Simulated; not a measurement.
# DyI4, a composed functional: a self-consistent calculation at fixed positions

Program: an electronic-structure code (development build), plane waves with its own PAW datasets. The system is an isolated atom, molecule or cluster in a periodic box.

## Input

Lengths are in Å, energies in eV and positions fractional. Keys for the starting density, mixing and convergence are left out.

```yaml
crystal:
  lattice:
    - [15.856321, 0.0, 0.0]
    - [0.0, 16.014869, 0.0]
    - [0.0, 0.0, 16.077583]
  atoms:
    - { symbol: Dy, position: [0.466856632, 0.477304875, 0.527790415] }
    - { symbol: I, position: [0.367099318, 0.363465014, 0.637952758] }
    - { symbol: I, position: [0.369030042, 0.636534986, 0.502287433] }
    - { symbol: I, position: [0.495267387, 0.396987719, 0.362047242] }
    - { symbol: I, position: [0.632900682, 0.518739908, 0.60524437] }
kpoints:
  mp_grid: { grid: [1, 1, 1], shift: [0.0, 0.0, 0.0] }
magnetization:
  spin_polarized: false
scf:
  occupations: { method: fermi_dirac }
  lower_state_search: "off"
hamiltonian:
  pseudopotentials: { kind: paw }
  xc: { exchange: rpbe, correlation: lyp }
basis:
  ecutwfc: 420
```

## Result

- Free energy: -40680.8760 eV per cell, -8136.1752 eV per atom (its zero depends on the PAW datasets)
- Energy extrapolated to zero smearing: -40680.4931 eV per cell
- Valence electrons: 88
- k-points at the start of the run: 1
- Spin: not polarised

Electrons near each atom are the smooth valence density's integral over a sphere (radii in Å: Dy 1.40, I 1.40). The spheres may overlap, only waves up to 11 Å⁻¹ are summed, and the values aren't ionic charges.

| Atom | Electrons |
|---|---|
| Dy 1 | 17.72 |
| I 2 | 15.02 |
| I 3 | 15.02 |
| I 4 | 15.02 |
| I 5 | 15.02 |

Long-wave Fourier components of the smooth valence density, as its integral over the cell times exp(-iG·r), in electrons:

| h k l | d, Å | Re | Im |
|---|---|---|---|
| 0 0 1 | 16.078 | -70.5 | 13.8 |
| 0 1 0 | 16.015 | -70.8 | -10.8 |
| 1 0 0 | 15.856 | -69.3 | -16.7 |
| 0 1 1 | 11.346 | 58.2 | -8.42 |
| 0 1 -1 | 11.346 | 56.2 | 14.7 |
| 1 0 1 | 11.290 | 57.9 | 8.39 |
| 1 0 -1 | 11.290 | 53.3 | 20.4 |
| 1 1 0 | 11.268 | 54.2 | 19.0 |
| 1 -1 0 | 11.268 | 58.9 | -3.08 |
| 1 1 1 | 9.227 | -44.7 | -14.2 |
| 1 1 -1 | 9.227 | -49.6 | -10.1 |
| 1 -1 1 | 9.227 | -45.4 | 10.2 |
| 1 -1 -1 | 9.227 | -43.9 | -15.4 |
| 0 0 2 | 8.039 | 31.5 | -21.8 |

A later search on this cell and these settings reached a state 2.6 meV per atom lower, so the state above isn't the ground state.
